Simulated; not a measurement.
# Na2Ca2Sb2S8, a composed functional: a self-consistent calculation at fixed positions

Program: an electronic-structure code (development build), plane waves with its own PAW datasets. The cell is a known structure type with other elements put in, at an estimated volume. It was generated, and needn't be a real material.

## Input

Lengths are in Å, energies in eV and positions fractional. Keys for the starting density, mixing and convergence are left out.

```yaml
crystal:
  lattice:
    - [-9.87151, 0.0, 0.0]
    - [0.0, -4.917737, 3.338897]
    - [0.0, 4.917737, 3.338897]
  atoms:
    - { symbol: Na, position: [0.75, 0.7772, 0.4094] }
    - { symbol: Na, position: [0.25, 0.4094, 0.7772] }
    - { symbol: Ca, position: [0.5, 0.03778, 0.03778] }
    - { symbol: Ca, position: [0.0, 0.03778, 0.03778] }
    - { symbol: Sb, position: [0.25, 0.78297, 0.34903] }
    - { symbol: Sb, position: [0.75, 0.34903, 0.78297] }
    - { symbol: S, position: [0.4285, 0.5986, 0.1728] }
    - { symbol: S, position: [0.5715, 0.1728, 0.5986] }
    - { symbol: S, position: [0.0715, 0.5986, 0.1728] }
    - { symbol: S, position: [0.9285, 0.1728, 0.5986] }
    - { symbol: S, position: [0.25, 0.8603, 0.7297] }
    - { symbol: S, position: [0.75, 0.7297, 0.8603] }
    - { symbol: S, position: [0.75, 0.3113, 0.1275] }
    - { symbol: S, position: [0.25, 0.1275, 0.3113] }
kpoints:
  mp_grid: { grid: [2, 3, 3], shift: [0.0, 0.0, 0.0] }
magnetization:
  spin_polarized: false
scf:
  occupations: { method: fermi_dirac, width: 0.1289 }
  lower_state_search: "off"
hamiltonian:
  pseudopotentials: { kind: paw }
  xc: { exchange: r2scan, correlation: pbe }
basis:
  ecutwfc: 500
```

## Result

- Free energy: -26878.2615 eV per cell, -1919.8758 eV per atom (its zero depends on the PAW datasets)
- Energy extrapolated to zero smearing: -26878.2615 eV per cell
- Valence electrons: 116
- k-points at the start of the run: 8
- Spin: not polarised

Electrons near each atom are the smooth valence density's integral over a sphere (radii in Å: Na 1.40, Ca 1.40, Sb 1.40, S 1.32). The spheres may overlap, only waves up to 11 Å⁻¹ are summed, and the values aren't ionic charges.

| Atom | Electrons |
|---|---|
| Na 1 | 8.30 |
| Na 2 | 8.30 |
| Ca 3 | 8.28 |
| Ca 4 | 8.28 |
| Sb 5 | 14.08 |
| Sb 6 | 14.08 |
| S 7 | 5.60 |
| S 8 | 5.60 |
| S 9 | 5.60 |
| S 10 | 5.60 |
| S 11 | 5.63 |
| S 12 | 5.63 |
| S 13 | 5.67 |
| S 14 | 5.67 |

Long-wave Fourier components of the smooth valence density, as its integral over the cell times exp(-iG·r), in electrons:

| h k l | d, Å | Re | Im |
|---|---|---|---|
| 0 0 1 | 5.525 | 6.02 | -0.50 |
| 0 1 0 | 5.525 | 6.02 | -0.50 |
| 2 0 0 | 4.936 | -30.8 | 0.00 |
| 0 1 -1 | 4.918 | -23.3 | 0.00 |
| 1 0 1 | 4.821 | -14.7 | 4.57 |
| 1 0 -1 | 4.821 | 14.7 | 4.57 |
| 1 1 0 | 4.821 | 14.7 | -4.57 |
| 1 -1 0 | 4.821 | -14.7 | -4.57 |
| 1 1 -1 | 4.402 | 0.50 | 0.00 |
| 1 -1 1 | 4.402 | -0.50 | 0.00 |
| 2 0 1 | 3.681 | 16.5 | -9.67 |
| 2 0 -1 | 3.681 | 16.5 | 9.67 |
| 2 1 0 | 3.681 | 16.5 | -9.67 |
| 2 -1 0 | 3.681 | 16.5 | 9.67 |

This state isn't known to be the ground state.
